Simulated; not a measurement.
# NdS2Rb, HSE06: a self-consistent calculation at fixed positions

Program: an electronic-structure code (development build), plane waves with its own PAW datasets. The cell is a known structure type with other elements put in, at an estimated volume. It was generated, and needn't be a real material.

## Input

Lengths are in Å, energies in eV and positions fractional. Keys for the starting density, mixing and convergence are left out.

```yaml
crystal:
  lattice:
    - [2.065114, 3.57688, 0.0]
    - [-2.065114, 3.57688, 0.0]
    - [0.0, -2.384587, 7.760283]
  atoms:
    - { symbol: Nd, position: [0.5, 0.5, 0.5], spin: 3.0 }
    - { symbol: S, position: [0.2312, 0.2312, 0.6936] }
    - { symbol: S, position: [0.7688, 0.7688, 0.3064] }
    - { symbol: Rb, position: [0.0, 0.0, 0.0] }
kpoints:
  mp_grid: { grid: [3, 3, 1], shift: [0, 0, 0] }
magnetization:
  spin_polarized: true
scf:
  occupations: { method: fermi_dirac, width: 0.0112 }
hamiltonian:
  pseudopotentials: { kind: paw }
  xc: hse06
basis:
  ecutwfc: 420
```

## Result

The hybrid ran on the mesh above. Its free energy and density were then corrected to a 5×5×3 mesh, by adding the change that a PBE run showed between the two meshes.

- Free energy: -12416.9067 eV per cell, -3104.2267 eV per atom (its zero depends on the PAW datasets)
- Valence electrons: 35
- Spin: collinear
- Total spin moment of the cell: about 3.0 μB

Electrons near each atom are the smooth valence density's integral over a sphere (radii in Å: Nd 1.40, S 1.32, Rb 1.40). The spheres may overlap, only waves up to 11 Å⁻¹ are summed, and the values aren't ionic charges. The spin moments are the program's own, from other spheres that don't overlap.

| Atom | Electrons | Spin moment, μB |
|---|---|---|
| Nd 1 | 11.40 | 2.99 |
| S 2 | 5.41 | -0.03 |
| S 3 | 5.41 | -0.03 |
| Rb 4 | 7.48 | 0.00 |

Long-wave Fourier components of the smooth valence density, as its integral over the cell times exp(-iG·r), in electrons:

| h k l | d, Å | Re | Im |
|---|---|---|---|
| 0 0 1 | 7.760 | -8.17 | 0.00 |
| 0 0 2 | 3.880 | 8.01 | 0.00 |
| 1 0 0 | 3.535 | -1.87 | 0.00 |
| 0 1 0 | 3.535 | -1.87 | 0.00 |
| 1 1 -1 | 3.535 | -1.87 | 0.00 |
| 1 0 -1 | 3.419 | 5.93 | 0.00 |
| 0 1 -1 | 3.419 | 5.93 | 0.00 |
| 1 1 0 | 3.419 | 5.93 | 0.00 |
| 1 0 1 | 3.047 | 15.9 | 0.00 |
| 0 1 1 | 3.047 | 15.9 | 0.00 |
| 1 1 -2 | 3.047 | 15.9 | 0.00 |
| 1 0 -2 | 2.837 | 0.52 | 0.00 |
| 0 1 -2 | 2.837 | 0.52 | 0.00 |
| 1 1 1 | 2.837 | 0.52 | 0.00 |

This state isn't known to be the ground state. A hybrid can settle in a wrong state on a partly filled d or f shell, so these values are doubtful.
